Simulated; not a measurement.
# Sr2F2Zn2P2, PBEsol: a self-consistent calculation at fixed positions

Program: an electronic-structure code (development build), plane waves with its own PAW datasets. The cell is strained, with displaced atoms. It was generated, and needn't be a real material.

## Input

Lengths are in Å, energies in eV and positions fractional. Keys for the starting density, mixing and convergence are left out.

```yaml
crystal:
  lattice:
    - [4.129319, 0.058105, -0.032566]
    - [0.058105, 4.041481, 0.024245]
    - [-0.072792, 0.054193, 8.835609]
  atoms:
    - { symbol: Sr, position: [0.242471, 0.242661, 0.351989] }
    - { symbol: Sr, position: [0.75128, 0.748559, 0.658711] }
    - { symbol: F, position: [0.250197, 0.758844, 0.500735] }
    - { symbol: F, position: [0.749198, 0.243075, 0.498031] }
    - { symbol: Zn, position: [0.250784, 0.754247, 0.997519] }
    - { symbol: Zn, position: [0.741517, 0.257818, 0.999252] }
    - { symbol: P, position: [0.748572, 0.744913, 0.162565] }
    - { symbol: P, position: [0.24222, 0.264618, 0.834355] }
kpoints:
  mp_grid: { grid: [4, 5, 2], shift: [0.0, 0.5, 0.5] }
magnetization:
  spin_polarized: false
scf:
  occupations: { method: fermi_dirac }
  lower_state_search: "off"
hamiltonian:
  pseudopotentials: { kind: paw }
  xc: pbesol
basis:
  ecutwfc: 420
```

## Result

- Free energy: -16636.8542 eV per cell, -2079.6068 eV per atom (its zero depends on the PAW datasets)
- Energy extrapolated to zero smearing: -16636.8537 eV per cell
- Valence electrons: 68
- k-points at the start of the run: 20
- Spin: not polarised

Electrons near each atom are the smooth valence density's integral over a sphere (radii in Å: Sr 1.40, F 0.96, Zn 1.40, P 1.39). The spheres may overlap, only waves up to 11 Å⁻¹ are summed, and the values aren't ionic charges.

| Atom | Electrons |
|---|---|
| Sr 1 | 8.08 |
| Sr 2 | 8.04 |
| F 3 | 6.72 |
| F 4 | 6.72 |
| Zn 5 | 11.33 |
| Zn 6 | 11.33 |
| P 7 | 4.55 |
| P 8 | 4.57 |

Long-wave Fourier components of the smooth valence density, as its integral over the cell times exp(-iG·r), in electrons:

| h k l | d, Å | Re | Im |
|---|---|---|---|
| 0 0 1 | 8.834 | 3.63 | 0.56 |
| 0 0 2 | 4.417 | 24.8 | 0.76 |
| 1 0 0 | 4.128 | -0.13 | -0.01 |
| 0 1 0 | 4.040 | 0.25 | 0.01 |
| 1 0 -1 | 3.763 | 4.02 | 0.41 |
| 1 0 1 | 3.716 | -5.27 | 0.31 |
| 0 1 1 | 3.692 | -6.17 | -0.02 |
| 0 1 -1 | 3.657 | 3.94 | 0.77 |
| 1 0 -2 | 3.041 | -12.8 | -0.80 |
| 0 1 2 | 3.000 | 12.3 | -0.36 |
| 1 0 2 | 2.991 | 11.2 | -0.27 |
| 0 1 -2 | 2.963 | -11.2 | -0.67 |
| 0 0 3 | 2.945 | 11.1 | -0.62 |
| 1 1 0 | 2.929 | 15.1 | -0.70 |

This state isn't known to be the ground state.
